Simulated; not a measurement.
# RhCe2In7Br, PBE: a self-consistent calculation at fixed positions

Program: an electronic-structure code (development build), plane waves with its own PAW datasets. The cell is a crystal's, with a point defect. It was generated, and needn't be a real material.

## Input

Lengths are in Å, energies in eV and positions fractional. Keys for the starting density, mixing and convergence are left out.

```yaml
crystal:
  lattice:
    - [4.75453, 0.012204, 0.023922]
    - [0.012204, 4.796486, -0.012983]
    - [0.062776, -0.03407, 12.573261]
  atoms:
    - { symbol: Rh, position: [0.960137, 0.950082, 0.027474] }
    - { symbol: Ce, position: [0.969463, 0.038707, 0.312303] }
    - { symbol: Ce, position: [0.006217, 0.922686, 0.690512] }
    - { symbol: In, position: [0.518251, 0.065798, 0.519073] }
    - { symbol: Br, position: [0.01096, 0.5312, 0.498759] }
    - { symbol: In, position: [0.424967, 0.999344, 0.120554] }
    - { symbol: In, position: [0.063546, 0.431888, 0.118869] }
    - { symbol: In, position: [0.528723, 0.992408, 0.868734] }
    - { symbol: In, position: [0.961907, 0.471395, 0.851926] }
    - { symbol: In, position: [0.519808, 0.559931, 0.30096] }
    - { symbol: In, position: [0.423043, 0.489817, 0.719975] }
kpoints:
  mp_grid: { grid: [4, 4, 2], shift: [0.0, 0.5, 0.0] }
magnetization:
  spin_polarized: false
scf:
  occupations: { method: fermi_dirac }
  lower_state_search: "off"
hamiltonian:
  pseudopotentials: { kind: paw }
  xc: pbe
basis:
  ecutwfc: 420
```

## Result

- Free energy: -61524.7097 eV per cell, -5593.1554 eV per atom (its zero depends on the PAW datasets)
- Energy extrapolated to zero smearing: -61524.4275 eV per cell
- Valence electrons: 139
- k-points at the start of the run: 16
- Spin: not polarised

Electrons near each atom are the smooth valence density's integral over a sphere (radii in Å: Rh 1.40, Ce 1.40, In 1.40, Br 1.40). The spheres may overlap, only waves up to 11 Å⁻¹ are summed, and the values aren't ionic charges.

| Atom | Electrons |
|---|---|
| Rh 1 | 16.19 |
| Ce 2 | 9.31 |
| Ce 3 | 9.42 |
| In 4 | 11.40 |
| Br 5 | 6.05 |
| In 6 | 11.61 |
| In 7 | 11.55 |
| In 8 | 11.45 |
| In 9 | 11.52 |
| In 10 | 11.44 |
| In 11 | 11.60 |

Long-wave Fourier components of the smooth valence density, as its integral over the cell times exp(-iG·r), in electrons:

| h k l | d, Å | Re | Im |
|---|---|---|---|
| 0 0 1 | 12.573 | 16.8 | 1.21 |
| 0 0 2 | 6.286 | -4.72 | -5.41 |
| 0 1 0 | 4.796 | 14.1 | 0.67 |
| 1 0 0 | 4.754 | 5.01 | -2.28 |
| 0 1 -1 | 4.489 | 11.0 | 5.76 |
| 0 1 1 | 4.473 | 8.15 | -2.02 |
| 1 0 1 | 4.462 | 15.9 | -3.04 |
| 1 0 -1 | 4.432 | 18.0 | 1.30 |
| 0 0 3 | 4.191 | -4.50 | -11.9 |
| 0 1 -2 | 3.823 | 25.0 | 5.51 |
| 1 0 2 | 3.810 | -2.46 | -0.22 |
| 0 1 2 | 3.803 | 22.5 | -9.78 |
| 1 0 -2 | 3.774 | 23.9 | 9.83 |
| 1 1 0 | 3.385 | -7.45 | 7.48 |

This state isn't known to be the ground state.
